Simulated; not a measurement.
# TmTa, r2SCAN: a self-consistent calculation at fixed positions

Program: an electronic-structure code (development build), plane waves with its own PAW datasets. The cell is a known structure type with other elements put in, then strained and with its atoms displaced. It was generated, and needn't be a real material.

## Input

Lengths are in Å, energies in eV and positions fractional. Keys for the starting density, mixing and convergence are left out.

```yaml
crystal:
  lattice:
    - [3.660515, -0.013874, 0.037862]
    - [-0.013874, 3.637566, -0.060084]
    - [0.037862, -0.060084, 3.679225]
  atoms:
    - { symbol: Tm, position: [0.979764, 0.965962, 0.071828] }
    - { symbol: Ta, position: [0.521621, 0.472069, 0.532847] }
kpoints:
  mp_grid: { grid: [5, 5, 5], shift: [0.5, 0.0, 0.5] }
magnetization:
  spin_polarized: true
scf:
  occupations: { method: gaussian, width: 0.044 }
hamiltonian:
  pseudopotentials: { kind: paw }
  xc: r2scan
basis:
  ecutwfc: 500
```

## Result

- Free energy: -22865.3923 eV per cell, -11432.6961 eV per atom (its zero depends on the PAW datasets)
- Energy extrapolated to zero smearing: -22865.3912 eV per cell
- Valence electrons: 36
- k-points at the start of the run: 63
- Spin: collinear
- Total spin moment of the cell: about -0.5 μB

Electrons near each atom are the smooth valence density's integral over a sphere (radii in Å: Tm 1.40, Ta 1.40). The spheres may overlap, only waves up to 11 Å⁻¹ are summed, and the values aren't ionic charges. The spin moments are the program's own, from other spheres that don't overlap.

| Atom | Electrons | Spin moment, μB |
|---|---|---|
| Tm 1 | 20.87 | 1.49 |
| Ta 2 | 10.96 | -1.09 |

Long-wave Fourier components of the smooth valence density, as its integral over the cell times exp(-iG·r), in electrons:

| h k l | d, Å | Re | Im |
|---|---|---|---|
| 0 0 1 | 3.677 | 7.79 | -5.96 |
| 1 0 0 | 3.660 | 9.29 | 3.30 |
| 0 1 0 | 3.636 | 9.08 | 2.28 |
| 0 1 -1 | 2.629 | 16.4 | 10.9 |
| 1 0 1 | 2.621 | 18.7 | -6.38 |
| 1 -1 0 | 2.589 | 19.2 | -2.87 |
| 1 1 0 | 2.570 | 18.6 | 4.94 |
| 1 0 -1 | 2.568 | 17.1 | 8.08 |
| 0 1 1 | 2.544 | 18.8 | -3.46 |
| 1 -1 1 | 2.155 | 7.18 | -4.37 |
| 1 1 -1 | 2.115 | 4.85 | 7.71 |
| 1 1 1 | 2.098 | 8.29 | -0.71 |
| 1 -1 -1 | 2.080 | 7.52 | 4.63 |
| 0 0 2 | 1.839 | 9.29 | -9.50 |

This state isn't known to be the ground state. An open f shell has many self-consistent states, and a run often ends in a higher one.
